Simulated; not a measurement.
# Sb3Pr2Pd2, PBE: a self-consistent calculation at fixed positions

Program: an electronic-structure code (development build), plane waves with its own PAW datasets. The cell is a crystal's, with a point defect. It was generated, and needn't be a real material.

## Input

Lengths are in Å, energies in eV and positions fractional. Keys for the starting density, mixing and convergence are left out.

```yaml
crystal:
  lattice:
    - [4.358694, -0.10363, 0.015765]
    - [-0.10363, 4.341557, -0.078044]
    - [0.034581, -0.171194, 9.680587]
  atoms:
    - { symbol: Sb, position: [0.763936, 0.263305, 0.495555], spin: 0.0 }
    - { symbol: Sb, position: [0.278619, 0.727763, 0.4949], spin: 0.0 }
    - { symbol: Sb, position: [0.269155, 0.256323, 0.662508], spin: 0.0 }
    - { symbol: Pr, position: [0.245782, 0.252348, 0.257066], spin: 2.0 }
    - { symbol: Pr, position: [0.746564, 0.779392, 0.741663], spin: 2.0 }
    - { symbol: Pd, position: [0.746389, 0.237136, 0.005497], spin: 1.0 }
    - { symbol: Pd, position: [0.199089, 0.756666, 0.001065], spin: 1.0 }
kpoints:
  mp_grid: { grid: [4, 4, 2], shift: [0.0, 0.5, 0.0] }
magnetization:
  spin_polarized: true
scf:
  occupations: { method: fermi_dirac }
hamiltonian:
  pseudopotentials: { kind: paw }
  xc: pbe
basis:
  ecutwfc: 420
```

## Result

- Free energy: -47267.4766 eV per cell, -6752.4967 eV per atom (its zero depends on the PAW datasets)
- Energy extrapolated to zero smearing: -47267.2682 eV per cell
- Valence electrons: 107
- k-points at the start of the run: 16
- Spin: collinear
- Total spin moment of the cell: about 4.6 μB

Electrons near each atom are the smooth valence density's integral over a sphere (radii in Å: Sb 1.40, Pr 1.40, Pd 1.40). The spheres may overlap, only waves up to 11 Å⁻¹ are summed, and the values aren't ionic charges. The spin moments are the program's own, from other spheres that don't overlap.

| Atom | Electrons | Spin moment, μB |
|---|---|---|
| Sb 1 | 13.41 | -0.01 |
| Sb 2 | 13.42 | -0.01 |
| Sb 3 | 13.47 | -0.01 |
| Pr 4 | 10.44 | 2.25 |
| Pr 5 | 10.55 | 2.08 |
| Pd 6 | 17.03 | -0.05 |
| Pd 7 | 17.03 | -0.05 |

Long-wave Fourier components of the smooth valence density, as its integral over the cell times exp(-iG·r), in electrons:

| h k l | d, Å | Re | Im |
|---|---|---|---|
| 0 0 1 | 9.676 | -2.19 | 10.5 |
| 0 0 2 | 4.838 | 30.7 | -10.6 |
| 1 0 0 | 4.355 | 1.88 | -10.3 |
| 0 1 0 | 4.336 | 0.23 | -11.4 |
| 0 1 -1 | 4.010 | 10.9 | 4.49 |
| 1 0 1 | 3.980 | -0.26 | 4.61 |
| 1 0 -1 | 3.962 | 11.7 | 7.56 |
| 0 1 1 | 3.905 | -2.08 | 6.82 |
| 0 1 -2 | 3.287 | 6.34 | 4.50 |
| 1 0 2 | 3.246 | -2.91 | 5.95 |
| 1 0 -2 | 3.227 | 9.37 | 4.01 |
| 0 0 3 | 3.225 | 17.2 | -2.64 |
| 0 1 2 | 3.174 | -9.07 | 4.31 |
| 1 -1 0 | 3.148 | -20.2 | 0.15 |

This state isn't known to be the ground state. An open f shell has many self-consistent states, and a run often ends in a higher one.
